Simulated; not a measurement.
# Ag2Se4Al2, PBE: a self-consistent calculation at fixed positions

Program: an electronic-structure code (development build), plane waves with its own PAW datasets. The cell is a slab in vacuum. It was generated, and needn't be a real material.

## Input

Lengths are in Å, energies in eV and positions fractional. Keys for the starting density, mixing and convergence are left out.

```yaml
crystal:
  lattice:
    - [5.87682, 0.0, 0.0]
    - [0.065688, 5.853351, 0.0]
    - [0.0, 0.0, 17.827629]
  atoms:
    - { symbol: Ag, position: [0.275496, 0.314526, 0.18474] }
    - { symbol: Ag, position: [0.81151, 0.315649, 0.038277] }
    - { symbol: Se, position: [0.529669, 0.58427, 0.108129] }
    - { symbol: Se, position: [0.993388, 0.582778, 0.25917] }
    - { symbol: Se, position: [0.050693, 0.056067, 0.109658] }
    - { symbol: Se, position: [0.57989, 0.076527, 0.25836] }
    - { symbol: Al, position: [0.802477, 0.816959, 0.187689] }
    - { symbol: Al, position: [0.308442, 0.822837, 0.03381] }
kpoints:
  mp_grid: { grid: [3, 3, 1], shift: [0.5, 0.5, 0.0] }
magnetization:
  spin_polarized: false
scf:
  occupations: { method: fermi_dirac, width: 0.1177 }
  lower_state_search: "off"
hamiltonian:
  pseudopotentials: { kind: paw }
  xc: pbe
basis:
  ecutwfc: 420
```

## Result

- Free energy: -38131.9534 eV per cell, -4766.4942 eV per atom (its zero depends on the PAW datasets)
- Energy extrapolated to zero smearing: -38131.8186 eV per cell
- Valence electrons: 108
- k-points at the start of the run: 5
- Spin: not polarised

Electrons near each atom are the smooth valence density's integral over a sphere (radii in Å: Ag 1.40, Se 1.40, Al 1.40). The spheres may overlap, only waves up to 11 Å⁻¹ are summed, and the values aren't ionic charges.

| Atom | Electrons |
|---|---|
| Ag 1 | 18.14 |
| Ag 2 | 18.01 |
| Se 3 | 15.15 |
| Se 4 | 15.02 |
| Se 5 | 15.26 |
| Se 6 | 14.90 |
| Al 7 | 2.43 |
| Al 8 | 1.94 |

Long-wave Fourier components of the smooth valence density, as its integral over the cell times exp(-iG·r), in electrons:

| h k l | d, Å | Re | Im |
|---|---|---|---|
| 0 0 1 | 17.828 | 52.1 | -76.5 |
| 0 0 2 | 8.914 | -20.1 | -50.6 |
| 0 0 3 | 5.942 | -12.0 | -2.99 |
| 1 0 0 | 5.876 | 4.87 | 4.67 |
| 0 1 0 | 5.853 | -10.4 | -24.7 |
| 1 0 1 | 5.581 | 0.09 | 4.64 |
| 1 0 -1 | 5.581 | 7.93 | 6.67 |
| 0 1 1 | 5.561 | -21.2 | -11.2 |
| 0 1 -1 | 5.561 | 6.71 | -22.7 |
| 1 0 2 | 4.906 | -2.47 | 13.9 |
| 1 0 -2 | 4.906 | 11.0 | 14.6 |
| 0 1 2 | 4.893 | -15.6 | 3.14 |
| 0 1 -2 | 4.893 | 12.6 | -8.43 |
| 0 0 4 | 4.457 | 10.2 | -13.1 |

This state isn't known to be the ground state.
